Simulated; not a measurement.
# AgO, a composed functional: a self-consistent calculation at fixed positions

Program: an electronic-structure code (development build), plane waves with its own PAW datasets. The cell is a known structure type with other elements put in, then strained and with its atoms displaced. It was generated, and needn't be a real material.

## Input

Lengths are in Å, energies in eV and positions fractional. Keys for the starting density, mixing and convergence are left out.

```yaml
crystal:
  lattice:
    - [-0.015332, 2.534861, 2.505844]
    - [2.514075, -0.013823, 2.504335]
    - [2.524492, 2.543769, -0.02424]
  atoms:
    - { symbol: Ag, position: [0.016645, 0.942476, 0.023325] }
    - { symbol: O, position: [0.445106, 0.51181, 0.513713] }
kpoints:
  mp_grid: { grid: [6, 6, 6], shift: [0.0, 0.0, 0.5] }
magnetization:
  spin_polarized: false
scf:
  occupations: { method: fermi_dirac }
  lower_state_search: "off"
hamiltonian:
  pseudopotentials: { kind: paw }
  xc:
    exchange: { pbe: { weight: 1.0, kappa: 0.635, mu: 0.1534 } }
    correlation: lda
basis:
  ecutwfc: 420
```

## Result

- Free energy: -8155.7655 eV per cell, -4077.8828 eV per atom (its zero depends on the PAW datasets)
- Energy extrapolated to zero smearing: -8155.7264 eV per cell
- Valence electrons: 25
- k-points at the start of the run: 108
- Spin: not polarised

Electrons near each atom are the smooth valence density's integral over a sphere (radii in Å: Ag 1.40, O 0.95). The spheres may overlap, only waves up to 11 Å⁻¹ are summed, and the values aren't ionic charges.

| Atom | Electrons |
|---|---|
| Ag 1 | 17.72 |
| O 2 | 5.38 |

Long-wave Fourier components of the smooth valence density, as its integral over the cell times exp(-iG·r), in electrons:

| h k l | d, Å | Re | Im |
|---|---|---|---|
| 0 0 1 | 2.938 | 7.94 | -1.44 |
| 1 0 0 | 2.925 | 8.22 | -2.76 |
| 0 1 0 | 2.922 | 7.24 | 4.69 |
| 1 1 1 | 2.901 | 7.98 | 0.56 |
| 1 0 1 | 2.546 | 14.5 | -1.77 |
| 0 1 1 | 2.527 | 14.5 | 1.73 |
| 1 1 0 | 2.517 | 14.3 | 3.80 |
| 0 1 -1 | 1.798 | 8.77 | 3.54 |
| 1 -1 0 | 1.795 | 8.66 | -2.23 |
| 1 0 -1 | 1.792 | 9.40 | 1.33 |
| 1 1 2 | 1.792 | 9.63 | -0.02 |
| 2 1 1 | 1.782 | 9.20 | 1.27 |
| 1 2 1 | 1.774 | 8.67 | 3.47 |
| 1 0 2 | 1.537 | 3.14 | -2.39 |

This state isn't known to be the ground state.
